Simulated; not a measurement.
# Cs3AlF6, a composed functional: a self-consistent calculation at fixed positions

Program: an electronic-structure code (development build), plane waves with its own PAW datasets. The cell is strained, with displaced atoms. It was generated, and needn't be a real material.

## Input

Lengths are in Å, energies in eV and positions fractional. Keys for the starting density, mixing and convergence are left out.

```yaml
crystal:
  lattice:
    - [0.029433, 4.416217, 4.353281]
    - [4.849555, -0.137709, 4.520423]
    - [4.765441, 4.499245, -0.053595]
  atoms:
    - { symbol: Cs, position: [0.245078, 0.262875, 0.219917] }
    - { symbol: Cs, position: [0.759734, 0.743109, 0.749773] }
    - { symbol: Cs, position: [0.991678, 0.979884, 0.997643] }
    - { symbol: Al, position: [0.478384, 0.524834, 0.510937] }
    - { symbol: F, position: [0.319042, 0.640261, 0.315301] }
    - { symbol: F, position: [0.293722, 0.712245, 0.71081] }
    - { symbol: F, position: [0.690996, 0.286952, 0.697923] }
    - { symbol: F, position: [0.678463, 0.342507, 0.310402] }
    - { symbol: F, position: [0.311486, 0.281414, 0.698084] }
    - { symbol: F, position: [0.647346, 0.714787, 0.310302] }
kpoints:
  mp_grid: { grid: [2, 2, 2], shift: [0, 0, 0] }
magnetization:
  spin_polarized: false
scf:
  occupations: { method: fermi_dirac }
hamiltonian:
  pseudopotentials: { kind: paw }
  xc:
    exchange: pbe
    correlation: pbe
    exx: { coeff: 0.478, omega: 0.159 }
basis:
  ecutwfc: 420
```

## Result

The hybrid ran on the mesh above. Its free energy and density were then corrected to a 4×4×4 mesh, by adding the change that a PBE run showed between the two meshes.

- Free energy: -22441.1628 eV per cell, -2244.1163 eV per atom (its zero depends on the PAW datasets)
- Valence electrons: 72
- k-points at the start of the run: 8
- Spin: not polarised

Electrons near each atom are the smooth valence density's integral over a sphere (radii in Å: Cs 1.40, Al 1.40, F 0.96). The spheres may overlap, only waves up to 11 Å⁻¹ are summed, and the values aren't ionic charges.

| Atom | Electrons |
|---|---|
| Cs 1 | 6.70 |
| Cs 2 | 6.70 |
| Cs 3 | 6.75 |
| Al 4 | 5.72 |
| F 5 | 6.89 |
| F 6 | 6.82 |
| F 7 | 6.82 |
| F 8 | 6.83 |
| F 9 | 6.81 |
| F 10 | 6.90 |

Long-wave Fourier components of the smooth valence density, as its integral over the cell times exp(-iG·r), in electrons:

| h k l | d, Å | Re | Im |
|---|---|---|---|
| 0 1 0 | 5.450 | -9.99 | 0.42 |
| 0 0 1 | 5.323 | -7.79 | 0.83 |
| 1 1 1 | 5.228 | -9.95 | 0.64 |
| 1 0 0 | 5.184 | -11.3 | -0.93 |
| 0 1 1 | 4.792 | 12.0 | 4.28 |
| 1 0 1 | 4.522 | 12.5 | 1.86 |
| 1 1 0 | 4.459 | 11.8 | 1.35 |
| 1 -1 0 | 3.307 | 6.83 | 1.01 |
| 1 2 1 | 3.304 | 4.14 | 7.14 |
| 1 1 2 | 3.271 | 4.51 | 3.76 |
| 0 1 -1 | 3.256 | 4.96 | -4.17 |
| 1 0 -1 | 3.225 | 6.01 | -3.00 |
| 2 1 1 | 3.100 | 5.73 | -2.47 |
| 0 2 1 | 2.897 | 5.69 | -5.37 |

This state isn't known to be the ground state.
